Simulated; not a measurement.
# Te4Al2Cd, PBE: a self-consistent calculation at fixed positions

Program: an electronic-structure code (development build), plane waves with its own PAW datasets. The cell is a known structure type with other elements put in, then strained and with its atoms displaced. It was generated, and needn't be a real material.

## Input

Lengths are in Å, energies in eV and positions fractional. Keys for the starting density, mixing and convergence are left out.

```yaml
crystal:
  lattice:
    - [0.01632, 6.003057, -0.0224]
    - [5.899072, 0.01632, 0.014762]
    - [2.943979, 3.030502, -5.780267]
  atoms:
    - { symbol: Te, position: [0.38009, 0.357446, 0.732364] }
    - { symbol: Te, position: [0.54761, 0.123651, 0.305248] }
    - { symbol: Te, position: [0.916932, 0.825245, 0.726724] }
    - { symbol: Te, position: [0.1045, 0.606772, 0.285997] }
    - { symbol: Al, position: [0.713148, 0.217336, 0.518527] }
    - { symbol: Al, position: [0.473304, 0.471541, 0.010081] }
    - { symbol: Cd, position: [0.029326, 0.00335, 0.963145] }
kpoints:
  mp_grid: { grid: [4, 4, 3], shift: [0.0, 0.0, 0.0] }
magnetization:
  spin_polarized: false
scf:
  occupations: { method: cold, width: 0.0401 }
  lower_state_search: "off"
hamiltonian:
  pseudopotentials: { kind: paw }
  xc: pbe
basis:
  ecutwfc: 420
```

## Result

- Free energy: -37250.1472 eV per cell, -5321.4496 eV per atom (its zero depends on the PAW datasets)
- Energy extrapolated to zero smearing: -37250.1472 eV per cell
- Valence electrons: 90
- k-points at the start of the run: 26
- Spin: not polarised

Electrons near each atom are the smooth valence density's integral over a sphere (radii in Å: Te 1.40, Al 1.40, Cd 1.40). The spheres may overlap, only waves up to 11 Å⁻¹ are summed, and the values aren't ionic charges.

| Atom | Electrons |
|---|---|
| Te 1 | 14.47 |
| Te 2 | 14.34 |
| Te 3 | 14.18 |
| Te 4 | 14.22 |
| Al 5 | 2.43 |
| Al 6 | 2.15 |
| Cd 7 | 18.99 |

Long-wave Fourier components of the smooth valence density, as the integral over the cell of the density times exp(-iG·r), in electrons:

| h k l | d, Å | Re | Im |
|---|---|---|---|
| 0 0 1 | 5.776 | 6.01 | 4.97 |
| 1 0 1 | 5.343 | 15.4 | 2.95 |
| 1 0 0 | 5.311 | 14.6 | -8.37 |
| 0 1 0 | 5.264 | 12.7 | -1.87 |
| 0 1 1 | 5.243 | 12.1 | 4.83 |
| 1 1 1 | 4.219 | 16.3 | -2.26 |
| 1 -1 0 | 4.196 | 15.0 | -16.4 |
| 1 1 2 | 3.410 | 17.9 | -36.3 |
| 1 -1 1 | 3.409 | 21.5 | 41.4 |
| 1 1 0 | 3.404 | 6.80 | 37.8 |
| 1 -1 -1 | 3.381 | 15.4 | -40.5 |
| 1 0 2 | 3.252 | 12.7 | 5.99 |
| 0 1 -1 | 3.232 | 13.8 | -1.79 |
| 1 0 -1 | 3.231 | 14.8 | -8.56 |

This state isn't known to be the ground state.
